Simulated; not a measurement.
# PdMo2O2, r2SCAN with spin-orbit coupling: a self-consistent calculation at fixed positions

Program: an electronic-structure code (development build), plane waves with its own PAW datasets. The cell is a known structure type with other elements put in, at an estimated volume. It was generated, and needn't be a real material.

## Input

Lengths are in Å, energies in eV and positions fractional. Keys for the starting density, mixing and convergence are left out.

```yaml
crystal:
  lattice:
    - [0.0, 3.075734, 0.0]
    - [3.866637, 0.0, 0.0]
    - [1.933318, 1.537867, -4.835364]
  atoms:
    - { symbol: Pd, position: [0.0, 0.0, 0.0], spin: 1, spin_axis: [0.35605, 0.28322, -0.89051] }
    - { symbol: Mo, position: [0.265, 0.265, 0.47], spin: 2, spin_axis: [0.35605, 0.28322, -0.89051] }
    - { symbol: Mo, position: [0.735, 0.735, 0.53], spin: 2, spin_axis: [0.35605, 0.28322, -0.89051] }
    - { symbol: O, position: [0.643, 0.143, 0.714] }
    - { symbol: O, position: [0.357, 0.857, 0.286] }
kpoints:
  mp_grid: { grid: [6, 5, 4], shift: [0.0, 0.5, 0.5] }
magnetization:
  noncollinear: true
  spin_orbit: true
scf:
  occupations: { method: fermi_dirac }
hamiltonian:
  pseudopotentials: { kind: paw_fr }
  xc: r2scan
basis:
  ecutwfc: 500
```

## Result

- Free energy: -18031.7355 eV per cell, -3606.3471 eV per atom (its zero depends on the PAW datasets)
- Energy extrapolated to zero smearing: -18031.6945 eV per cell
- Valence electrons: 58
- k-points at the start of the run: 60
- Spin: spinor wavefunctions, with every site's spin moment under 0.01 μB

Electrons near each atom are the smooth valence density's integral over a sphere (radii in Å: Pd 1.40, Mo 1.40, O 0.95). The spheres may overlap, only waves up to 11 Å⁻¹ are summed, and the values aren't ionic charges.

| Atom | Electrons |
|---|---|
| Pd 1 | 17.80 |
| Mo 2 | 13.80 |
| Mo 3 | 13.80 |
| O 4 | 6.01 |
| O 5 | 6.01 |

Long-wave Fourier components of the smooth valence density, as its integral over the cell times exp(-iG·r), in electrons:

| h k l | d, Å | Re | Im |
|---|---|---|---|
| 0 0 1 | 4.835 | -8.72 | 0.00 |
| 0 1 0 | 3.590 | 17.4 | 0.00 |
| 0 1 1 | 3.590 | 17.4 | 0.00 |
| 1 0 0 | 2.931 | 4.86 | 0.00 |
| 1 0 1 | 2.931 | 4.86 | 0.00 |
| 0 1 -1 | 2.476 | 6.33 | 0.00 |
| 0 1 2 | 2.476 | 6.33 | 0.00 |
| 0 0 2 | 2.418 | 14.3 | 0.00 |
| 1 1 1 | 2.407 | 13.9 | 0.00 |
| 1 -1 0 | 2.407 | 13.9 | 0.00 |
| 1 0 2 | 2.225 | 17.8 | 0.00 |
| 1 0 -1 | 2.225 | 17.8 | 0.00 |
| 1 1 0 | 2.155 | -0.03 | 0.00 |
| 1 -1 1 | 2.155 | -0.03 | 0.00 |

This state isn't known to be the ground state.
